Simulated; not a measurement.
# Ru4La2, RPBE with spin-orbit coupling: a self-consistent calculation at fixed positions

Program: an electronic-structure code (development build), plane waves with its own PAW datasets. The cell is a known structure type with other elements put in, at an estimated volume. It was generated, and needn't be a real material.

## Input

Lengths are in Å, energies in eV and positions fractional. Keys for the starting density, mixing and convergence are left out.

```yaml
crystal:
  lattice:
    - [0.0, 3.95268, 3.95268]
    - [3.95268, 0.0, 3.95268]
    - [3.95268, 3.95268, 0.0]
  atoms:
    - { symbol: Ru, position: [0.625, 0.625, 0.625] }
    - { symbol: Ru, position: [0.125, 0.625, 0.625] }
    - { symbol: Ru, position: [0.625, 0.625, 0.125] }
    - { symbol: Ru, position: [0.625, 0.125, 0.625] }
    - { symbol: La, position: [0.0, 0.0, 0.0] }
    - { symbol: La, position: [0.25, 0.25, 0.25] }
kpoints:
  mp_grid: { grid: [4, 4, 4], shift: [0.0, 0.0, 0.0] }
magnetization:
  noncollinear: true
  spin_orbit: true
scf:
  occupations: { method: cold, width: 0.0144 }
hamiltonian:
  pseudopotentials: { kind: paw_fr }
  xc: rpbe
basis:
  ecutwfc: 420
```

## Result

- Free energy: -36080.6247 eV per cell, -6013.4374 eV per atom (its zero depends on the PAW datasets)
- Energy extrapolated to zero smearing: -36080.6238 eV per cell
- Valence electrons: 86
- k-points at the start of the run: 8
- Spin: spinor wavefunctions, with every site's spin moment under 0.01 μB

Electrons near each atom are the smooth valence density's integral over a sphere (radii in Å: Ru 1.40, La 1.40). The spheres may overlap, only waves up to 11 Å⁻¹ are summed, and the values aren't ionic charges.

| Atom | Electrons |
|---|---|
| Ru 1 | 15.02 |
| Ru 2 | 15.02 |
| Ru 3 | 15.02 |
| Ru 4 | 15.02 |
| La 5 | 8.30 |
| La 6 | 8.30 |

Long-wave Fourier components of the smooth valence density, as its integral over the cell times exp(-iG·r), in electrons:

| h k l | d, Å | Re | Im |
|---|---|---|---|
| 0 0 1 | 4.564 | -11.2 | 11.2 |
| 0 1 0 | 4.564 | -11.2 | 11.2 |
| 1 0 0 | 4.564 | -11.2 | 11.2 |
| 1 1 1 | 4.564 | -11.2 | -11.2 |
| 0 1 -1 | 2.795 | 6.86 | 0.00 |
| 1 0 -1 | 2.795 | 6.86 | 0.00 |
| 1 1 2 | 2.795 | 6.86 | 0.00 |
| 1 2 1 | 2.795 | 6.86 | 0.00 |
| 1 -1 0 | 2.795 | 6.86 | 0.00 |
| 2 1 1 | 2.795 | 6.86 | 0.00 |
| 0 1 2 | 2.384 | 13.1 | 13.1 |
| 0 2 1 | 2.384 | 13.1 | 13.1 |
| 1 0 2 | 2.384 | 13.1 | 13.1 |
| 1 1 -1 | 2.384 | 13.1 | -13.1 |

A later search on this cell and these settings reached a state 2.2 meV per atom lower, so the state above isn't the ground state.
